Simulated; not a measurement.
# Ba4Sb4Cd2, PBE0: a self-consistent calculation at fixed positions

Program: an electronic-structure code (development build), plane waves with its own PAW datasets. The cell is a known structure type with other elements put in, at an estimated volume. It was generated, and needn't be a real material.

## Input

Lengths are in Å, energies in eV and positions fractional. Keys for the starting density, mixing and convergence are left out.

```yaml
crystal:
  lattice:
    - [0.0, 0.0, 7.193989]
    - [7.304385, -3.717003, 3.596995]
    - [7.304385, 3.717003, -3.596995]
  atoms:
    - { symbol: Ba, position: [0.29777, 0.06494, 0.66048] }
    - { symbol: Ba, position: [0.70223, 0.93506, 0.33952] }
    - { symbol: Ba, position: [0.20223, 0.66048, 0.06494] }
    - { symbol: Ba, position: [0.79777, 0.33952, 0.93506] }
    - { symbol: Sb, position: [0.29336, 0.81765, 0.40437] }
    - { symbol: Sb, position: [0.70664, 0.18235, 0.59563] }
    - { symbol: Sb, position: [0.20664, 0.40437, 0.81765] }
    - { symbol: Sb, position: [0.79336, 0.59563, 0.18235] }
    - { symbol: Cd, position: [0.25, 0.5, 0.5] }
    - { symbol: Cd, position: [0.75, 0.5, 0.5] }
kpoints:
  mp_grid: { grid: [2, 2, 2], shift: [0, 0, 0] }
magnetization:
  spin_polarized: false
scf:
  occupations: { method: fermi_dirac }
hamiltonian:
  pseudopotentials: { kind: paw }
  xc: pbe0
basis:
  ecutwfc: 420
```

## Result

The hybrid ran on the mesh above. Its free energy and density were then corrected to a 4×3×3 mesh, by adding the change that a PBE run showed between the two meshes.

- Free energy: -66289.8664 eV per cell, -6628.9866 eV per atom (its zero depends on the PAW datasets)
- Valence electrons: 140
- k-points at the start of the run: 5
- Spin: not polarised

Electrons near each atom are the smooth valence density's integral over a sphere (radii in Å: Ba 1.40, Sb 1.40, Cd 1.40). The spheres may overlap, only waves up to 11 Å⁻¹ are summed, and the values aren't ionic charges.

| Atom | Electrons |
|---|---|
| Ba 1 | 7.32 |
| Ba 2 | 7.32 |
| Ba 3 | 7.32 |
| Ba 4 | 7.32 |
| Sb 5 | 13.18 |
| Sb 6 | 13.18 |
| Sb 7 | 13.18 |
| Sb 8 | 13.18 |
| Cd 9 | 18.81 |
| Cd 10 | 18.81 |

Long-wave Fourier components of the smooth valence density, as its integral over the cell times exp(-iG·r), in electrons:

| h k l | d, Å | Re | Im |
|---|---|---|---|
| 0 1 1 | 7.304 | 41.7 | 0.00 |
| 0 0 1 | 6.625 | -41.6 | 0.00 |
| 0 1 0 | 6.625 | -41.6 | 0.00 |
| 1 1 1 | 4.220 | -22.4 | 0.00 |
| 1 -1 -1 | 4.220 | 22.4 | 0.00 |
| 1 0 -2 | 4.220 | -22.4 | 0.00 |
| 1 2 0 | 4.220 | 22.4 | 0.00 |
| 0 1 2 | 4.074 | -30.7 | 0.00 |
| 0 2 1 | 4.074 | -30.7 | 0.00 |
| 0 1 -1 | 3.717 | -21.1 | 0.00 |
| 0 2 2 | 3.652 | -26.3 | 0.00 |
| 2 1 -1 | 3.597 | 29.3 | 0.00 |
| 0 0 2 | 3.313 | 24.8 | 0.00 |
| 0 2 0 | 3.313 | 24.8 | 0.00 |

This state isn't known to be the ground state.
